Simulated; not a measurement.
# Ta4Tl2Ag2, HSE06: a self-consistent calculation at fixed positions

Program: an electronic-structure code (development build), plane waves with its own PAW datasets. The cell is a known structure type with other elements put in, at an estimated volume. It was generated, and needn't be a real material.

## Input

Lengths are in Å, energies in eV and positions fractional. Keys for the starting density, mixing and convergence are left out.

```yaml
crystal:
  lattice:
    - [-3.485526, 3.485526, 3.201335]
    - [3.485526, -3.485526, 3.201335]
    - [3.485526, 3.485526, -3.201335]
  atoms:
    - { symbol: Ta, position: [0.682, 0.182, 0.864] }
    - { symbol: Ta, position: [0.182, 0.318, 0.5] }
    - { symbol: Ta, position: [0.318, 0.818, 0.136] }
    - { symbol: Ta, position: [0.818, 0.682, 0.5] }
    - { symbol: Tl, position: [0.25, 0.25, 0.0] }
    - { symbol: Tl, position: [0.75, 0.75, 0.0] }
    - { symbol: Ag, position: [0.25, 0.75, 0.5] }
    - { symbol: Ag, position: [0.75, 0.25, 0.5] }
kpoints:
  mp_grid: { grid: [2, 2, 2], shift: [0, 0, 0] }
magnetization:
  spin_polarized: false
scf:
  occupations: { method: fermi_dirac }
hamiltonian:
  pseudopotentials: { kind: paw }
  xc: hse06
basis:
  ecutwfc: 420
```

## Result

The hybrid ran on the mesh above. Its free energy and density were then corrected to a 4×4×4 mesh, by adding the change that a PBE run showed between the two meshes.

- Free energy: -77802.8162 eV per cell, -9725.3520 eV per atom (its zero depends on the PAW datasets)
- Valence electrons: 116
- k-points at the start of the run: 4
- Spin: not polarised

Electrons near each atom are the smooth valence density's integral over a sphere (radii in Å: Ta 1.40, Tl 1.40, Ag 1.40). The spheres may overlap, only waves up to 11 Å⁻¹ are summed, and the values aren't ionic charges.

| Atom | Electrons |
|---|---|
| Ta 1 | 11.12 |
| Ta 2 | 11.12 |
| Ta 3 | 11.12 |
| Ta 4 | 11.12 |
| Tl 5 | 11.57 |
| Tl 6 | 11.57 |
| Ag 7 | 18.89 |
| Ag 8 | 18.89 |

Long-wave Fourier components of the smooth valence density, as its integral over the cell times exp(-iG·r), in electrons:

| h k l | d, Å | Re | Im |
|---|---|---|---|
| 0 0 1 | 4.929 | -18.9 | 0.00 |
| 1 -1 0 | 4.929 | -18.9 | 0.00 |
| 1 -1 1 | 3.486 | 23.9 | 0.00 |
| 1 -1 -1 | 3.486 | 23.9 | 0.00 |
| 1 1 -1 | 3.201 | -13.3 | 0.00 |
| 0 1 1 | 2.803 | 16.2 | 0.00 |
| 0 1 -2 | 2.803 | -16.2 | 0.00 |
| 1 0 1 | 2.803 | -16.2 | 0.00 |
| 1 0 -2 | 2.803 | 16.2 | 0.00 |
| 1 -2 0 | 2.803 | -16.2 | 0.00 |
| 1 -2 1 | 2.803 | 16.2 | 0.00 |
| 2 -1 0 | 2.803 | 16.2 | 0.00 |
| 2 -1 -1 | 2.803 | -16.2 | 0.00 |
| 0 2 -1 | 2.685 | 6.95 | 0.00 |

This state isn't known to be the ground state.
